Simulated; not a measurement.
# B2P2, a composed functional: a self-consistent calculation at fixed positions

Program: an electronic-structure code (development build), plane waves with its own PAW datasets. The cell is disordered. It was generated, and needn't be a real material.

## Input

Lengths are in Å, energies in eV and positions fractional. Keys for the starting density, mixing and convergence are left out.

```yaml
crystal:
  lattice:
    - [3.799084, -0.184749, -0.010549]
    - [0.115636, 4.031265, 0.518917]
    - [-0.356391, 0.256593, 3.191747]
  atoms:
    - { symbol: B, position: [0.417647, 0.195089, 0.435164] }
    - { symbol: B, position: [0.250999, 0.673759, 0.049471] }
    - { symbol: P, position: [0.969009, 0.190083, 0.864173] }
    - { symbol: P, position: [0.78663, 0.748621, 0.445015] }
kpoints:
  mp_grid: { grid: [5, 5, 6], shift: [0.0, 0.0, 0.0] }
magnetization:
  spin_polarized: false
scf:
  occupations: { method: fermi_dirac }
  lower_state_search: "off"
hamiltonian:
  pseudopotentials: { kind: paw }
  xc: { exchange: { slater: 0.49, rpbe: 0.51 }, correlation: pbe }
basis:
  ecutwfc: 420
```

## Result

- Free energy: -1768.7726 eV per cell, -442.1932 eV per atom (its zero depends on the PAW datasets)
- Energy extrapolated to zero smearing: -1768.7460 eV per cell
- Valence electrons: 16
- k-points at the start of the run: 76
- Spin: not polarised

Electrons near each atom are the smooth valence density's integral over a sphere (radii in Å: B 1.15, P 1.39). The spheres may overlap, only waves up to 11 Å⁻¹ are summed, and the values aren't ionic charges.

| Atom | Electrons |
|---|---|
| B 1 | 2.41 |
| B 2 | 2.44 |
| P 3 | 4.66 |
| P 4 | 4.57 |

Long-wave Fourier components of the smooth valence density, as its integral over the cell times exp(-iG·r), in electrons:

| h k l | d, Å | Re | Im |
|---|---|---|---|
| 0 1 0 | 3.982 | 0.74 | 0.09 |
| 1 0 0 | 3.777 | 1.54 | 0.35 |
| 0 0 1 | 3.134 | -0.46 | -0.17 |
| 0 1 1 | 2.746 | 0.86 | 0.12 |
| 1 1 0 | 2.746 | -0.46 | 0.35 |
| 1 -1 0 | 2.736 | 0.80 | 0.47 |
| 1 0 -1 | 2.562 | 1.42 | -2.32 |
| 1 -1 -1 | 2.333 | -0.52 | 1.58 |
| 1 0 1 | 2.286 | 0.59 | -0.16 |
| 0 1 -1 | 2.252 | -0.92 | -0.13 |
| 1 1 1 | 2.124 | 1.89 | -0.07 |
| 1 1 -1 | 2.011 | 0.63 | -0.53 |
| 0 2 0 | 1.991 | -0.95 | -0.74 |
| 2 0 0 | 1.889 | -0.12 | 0.36 |

This state isn't known to be the ground state.
